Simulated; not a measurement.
# V2Hf2, r2SCAN with spin-orbit coupling: a self-consistent calculation at fixed positions

Program: an electronic-structure code (development build), plane waves with its own PAW datasets. The cell is a known structure type with other elements put in, at an estimated volume. It was generated, and needn't be a real material.

## Input

Lengths are in Å, energies in eV and positions fractional. Keys for the starting density, mixing and convergence are left out.

```yaml
crystal:
  lattice:
    - [2.560888, 2.560888, 5.121776]
    - [-2.560888, 2.560888, 0.0]
    - [2.560888, 2.560888, 0.0]
  atoms:
    - { symbol: V, position: [0.0, 0.0, 0.0], spin: 2, spin_axis: [0.70711, 0.70711, 0.0] }
    - { symbol: V, position: [0.5, 0.5, 0.0], spin: -2, spin_axis: [0.70711, 0.70711, 0.0] }
    - { symbol: Hf, position: [0.0, 0.5, 0.5] }
    - { symbol: Hf, position: [0.5, 0.0, 0.5] }
kpoints:
  mp_grid: { grid: [4, 5, 6], shift: [0.0, 0.0, 0.5] }
magnetization:
  noncollinear: true
  spin_orbit: true
scf:
  occupations: { method: fermi_dirac }
hamiltonian:
  pseudopotentials: { kind: paw_fr }
  xc: r2scan
basis:
  ecutwfc: 500
```

## Result

- Free energy: -37242.6432 eV per cell, -9310.6608 eV per atom (its zero depends on the PAW datasets)
- Energy extrapolated to zero smearing: -37242.5500 eV per cell
- Valence electrons: 78
- k-points at the start of the run: 36
- Spin: spinor wavefunctions
- Total spin moment of the cell: about (0.0, 0.0, 0.0) μB

Electrons near each atom are the smooth valence density's integral over a sphere (radii in Å: V 1.40, Hf 1.40). The spheres may overlap, only waves up to 11 Å⁻¹ are summed, and the values aren't ionic charges. The spin moments are the program's own, under a smooth weight round each atom that overlaps its neighbours', so an atom can show some of a neighbour's spin and they needn't add up to the total.

| Atom | Electrons | Spin moment (x, y, z), μB |
|---|---|---|
| V 1 | 12.63 | 0.50, 0.50, 0.00 |
| V 2 | 12.63 | -0.50, -0.50, 0.00 |
| Hf 3 | 24.46 | 0.00, 0.00, 0.00 |
| Hf 4 | 24.46 | 0.00, 0.00, 0.00 |

Long-wave Fourier components of the smooth valence density, as its integral over the cell times exp(-iG·r), in electrons:

| h k l | d, Å | Re | Im |
|---|---|---|---|
| 0 0 1 | 2.957 | -18.0 | 0.00 |
| 1 1 0 | 2.957 | -18.0 | 0.00 |
| 1 -1 0 | 2.957 | -18.0 | 0.00 |
| 2 0 1 | 2.957 | -18.0 | 0.00 |
| 1 1 1 | 2.561 | 45.6 | 0.00 |
| 1 -1 1 | 2.561 | 45.6 | 0.00 |
| 2 0 0 | 2.561 | 45.6 | 0.00 |
| 0 2 0 | 1.811 | 31.6 | 0.00 |
| 1 1 -1 | 1.811 | 31.6 | 0.00 |
| 1 -1 -1 | 1.811 | 31.6 | 0.00 |
| 2 0 2 | 1.811 | 31.5 | 0.00 |
| 3 1 1 | 1.811 | 31.6 | 0.00 |
| 3 -1 1 | 1.811 | 31.6 | 0.00 |
| 0 2 1 | 1.544 | -8.59 | 0.00 |

This state isn't known to be the ground state.
